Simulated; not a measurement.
# SiTe, a composed functional: a self-consistent calculation at fixed positions

Program: an electronic-structure code (development build), plane waves with its own PAW datasets. The cell is a known structure type with other elements put in, then strained and with its atoms displaced. It was generated, and needn't be a real material.

## Input

Lengths are in Å, energies in eV and positions fractional. Keys for the starting density, mixing and convergence are left out.

```yaml
crystal:
  lattice:
    - [0.014585, 3.095453, 3.066662]
    - [3.099367, 0.044129, 3.037117]
    - [3.096121, 3.062663, 0.047375]
  atoms:
    - { symbol: Si, position: [0.987293, 0.009139, 0.989768] }
    - { symbol: Te, position: [0.507894, 0.467422, 0.480576] }
kpoints:
  mp_grid: { grid: [3, 3, 3], shift: [0, 0, 0] }
magnetization:
  spin_polarized: false
scf:
  occupations: { method: fermi_dirac }
hamiltonian:
  pseudopotentials: { kind: paw }
  xc:
    exchange: pbe
    correlation: pbe
    exx: { coeff: 0.142, omega: 0.234 }
basis:
  ecutwfc: 420
```

## Result

The hybrid ran on the mesh above. Its free energy and density were then corrected to a 5×5×5 mesh, by adding the change that a PBE run showed between the two meshes.

- Free energy: -7617.8507 eV per cell, -3808.9253 eV per atom (its zero depends on the PAW datasets)
- Valence electrons: 20
- k-points at the start of the run: 14
- Spin: not polarised

Electrons near each atom are the smooth valence density's integral over a sphere (radii in Å: Si 1.40, Te 1.40). The spheres may overlap, only waves up to 11 Å⁻¹ are summed, and the values aren't ionic charges.

| Atom | Electrons |
|---|---|
| Si 1 | 2.73 |
| Te 2 | 14.01 |

Long-wave Fourier components of the smooth valence density, as its integral over the cell times exp(-iG·r), in electrons:

| h k l | d, Å | Re | Im |
|---|---|---|---|
| 1 1 1 | 3.572 | -8.85 | -2.81 |
| 1 0 0 | 3.550 | -9.22 | 0.65 |
| 0 1 0 | 3.504 | -8.94 | -2.23 |
| 0 0 1 | 3.498 | -9.08 | -1.20 |
| 0 1 1 | 3.090 | 10.1 | 3.11 |
| 1 0 1 | 3.056 | 10.5 | 0.83 |
| 1 1 0 | 3.027 | 10.3 | 1.49 |
| 2 1 1 | 2.179 | 6.64 | 1.53 |
| 1 1 2 | 2.177 | 6.30 | 2.63 |
| 1 -1 0 | 2.169 | 6.57 | -1.66 |
| 1 2 1 | 2.169 | 6.02 | 3.09 |
| 1 0 -1 | 2.156 | 6.62 | -1.13 |
| 0 1 -1 | 2.124 | 6.54 | 0.53 |
| 1 2 2 | 1.867 | -4.53 | -3.03 |

This state isn't known to be the ground state.
